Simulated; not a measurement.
# Rb4Ag2La2, a composed functional: a self-consistent calculation at fixed positions

Program: an electronic-structure code (development build), plane waves with its own PAW datasets. The cell is a known structure type with other elements put in, at an estimated volume. It was generated, and needn't be a real material.

## Input

Lengths are in Å, energies in eV and positions fractional. Keys for the starting density, mixing and convergence are left out.

```yaml
crystal:
  lattice:
    - [5.462871, 4.337855, 0.0]
    - [5.462871, -4.337855, 0.0]
    - [0.0, 0.0, -6.57219]
  atoms:
    - { symbol: Rb, position: [0.6822, 0.9744, 0.76] }
    - { symbol: Rb, position: [0.3178, 0.0256, 0.26] }
    - { symbol: Rb, position: [0.9744, 0.6822, 0.24] }
    - { symbol: Rb, position: [0.0256, 0.3178, 0.74] }
    - { symbol: Ag, position: [0.5023, 0.5023, 0.0] }
    - { symbol: Ag, position: [0.4977, 0.4977, 0.5] }
    - { symbol: La, position: [0.237, 0.763, 0.75] }
    - { symbol: La, position: [0.763, 0.237, 0.25] }
kpoints:
  mp_grid: { grid: [3, 3, 3], shift: [0.0, 0.0, 0.0] }
magnetization:
  spin_polarized: false
scf:
  occupations: { method: fermi_dirac }
  lower_state_search: "off"
hamiltonian:
  pseudopotentials: { kind: paw }
  xc: { exchange: { rpw86: 0.73, b88: 0.27 }, correlation: vwn5 }
basis:
  ecutwfc: 420
```

## Result

- Free energy: -41449.5732 eV per cell, -5181.1967 eV per atom (its zero depends on the PAW datasets)
- Energy extrapolated to zero smearing: -41449.4003 eV per cell
- Valence electrons: 96
- k-points at the start of the run: 8
- Spin: not polarised

Electrons near each atom are the smooth valence density's integral over a sphere (radii in Å: Rb 1.40, Ag 1.40, La 1.40). The spheres may overlap, only waves up to 11 Å⁻¹ are summed, and the values aren't ionic charges.

| Atom | Electrons |
|---|---|
| Rb 1 | 7.50 |
| Rb 2 | 7.50 |
| Rb 3 | 7.50 |
| Rb 4 | 7.50 |
| Ag 5 | 18.14 |
| Ag 6 | 18.14 |
| La 7 | 8.34 |
| La 8 | 8.34 |

Long-wave Fourier components of the smooth valence density, as its integral over the cell times exp(-iG·r), in electrons:

| h k l | d, Å | Re | Im |
|---|---|---|---|
| 0 1 0 | 6.794 | -25.1 | 0.00 |
| 1 0 0 | 6.794 | -25.1 | 0.00 |
| 1 1 0 | 5.463 | 34.0 | 0.00 |
| 0 1 1 | 4.724 | -4.41 | 1.29 |
| 0 1 -1 | 4.724 | 4.41 | 1.29 |
| 1 0 1 | 4.724 | 4.41 | 1.29 |
| 1 0 -1 | 4.724 | -4.41 | 1.29 |
| 1 -1 0 | 4.338 | 12.6 | 0.00 |
| 1 1 1 | 4.201 | 0.00 | 0.31 |
| 1 1 -1 | 4.201 | 0.00 | 0.31 |
| 1 -1 1 | 3.620 | -17.8 | 0.00 |
| 1 -1 -1 | 3.620 | 17.8 | 0.00 |
| 0 2 0 | 3.397 | 20.9 | 0.00 |
| 2 0 0 | 3.397 | 20.9 | 0.00 |

This state isn't known to be the ground state.
